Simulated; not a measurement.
# NCH4, PBE: a self-consistent calculation at fixed positions

Program: an electronic-structure code (development build), plane waves with its own PAW datasets. The system is an isolated atom, molecule or cluster in a periodic box.

## Input

Lengths are in Å, energies in eV and positions fractional. Keys for the starting density, mixing and convergence are left out.

```yaml
crystal:
  lattice:
    - [11.542274, 0.0, 0.0]
    - [0.0, 10.999749, 0.0]
    - [0.0, 0.0, 11.784939]
  atoms:
    - { symbol: "N", position: [0.485023304, 0.555826898, 0.454218076] }
    - { symbol: C, position: [0.532084424, 0.495741513, 0.557967836], spin: 1.0 }
    - { symbol: H, position: [0.40869661, 0.510189912, 0.440464264] }
    - { symbol: H, position: [0.536274505, 0.52998683, 0.394341183] }
    - { symbol: H, position: [0.59130339, 0.436203818, 0.528456223] }
    - { symbol: H, position: [0.582095599, 0.563796182, 0.605658817] }
kpoints:
  mp_grid: { grid: [1, 1, 1], shift: [0.0, 0.0, 0.0] }
magnetization:
  spin_polarized: true
scf:
  occupations: { method: fermi_dirac }
hamiltonian:
  pseudopotentials: { kind: paw }
  xc: pbe
basis:
  ecutwfc: 420
```

## Result

- Free energy: -696.4077 eV per cell, -116.0680 eV per atom (its zero depends on the PAW datasets)
- Energy extrapolated to zero smearing: -696.4077 eV per cell
- Valence electrons: 13
- k-points at the start of the run: 1
- Spin: collinear
- Total spin moment of the cell: about 1.0 μB

Electrons near each atom are the smooth valence density's integral over a sphere (radii in Å: N 1.02, C 1.06, H 0.66). The spheres may overlap, only waves up to 11 Å⁻¹ are summed, and the values aren't ionic charges. The spin moments are the program's own, from other spheres that don't overlap.

| Atom | Electrons | Spin moment, μB |
|---|---|---|
| N 1 | 5.46 | 0.01 |
| C 2 | 4.33 | 0.14 |
| H 3 | 0.94 | 0.01 |
| H 4 | 1.08 | 0.01 |
| H 5 | 1.00 | 0.00 |
| H 6 | 0.86 | 0.01 |

Long-wave Fourier components of the smooth valence density, as its integral over the cell times exp(-iG·r), in electrons:

| h k l | d, Å | Re | Im |
|---|---|---|---|
| 0 0 1 | 11.785 | -11.7 | -0.12 |
| 1 0 0 | 11.542 | -12.1 | 0.95 |
| 0 1 0 | 11.000 | -12.0 | 1.92 |
| 1 0 1 | 8.246 | 10.0 | -0.60 |
| 1 0 -1 | 8.246 | 11.7 | -0.99 |
| 0 1 1 | 8.041 | 11.3 | -1.63 |
| 0 1 -1 | 8.041 | 10.2 | -1.77 |
| 1 1 0 | 7.963 | 11.4 | -2.74 |
| 1 -1 0 | 7.963 | 10.9 | 0.97 |
| 1 1 1 | 6.598 | -10.0 | 2.15 |
| 1 1 -1 | 6.598 | -10.5 | 2.63 |
| 1 -1 1 | 6.598 | -8.50 | -0.95 |
| 1 -1 -1 | 6.598 | -11.0 | -0.87 |
| 0 0 2 | 5.893 | 8.30 | 0.37 |

This state isn't known to be the ground state.
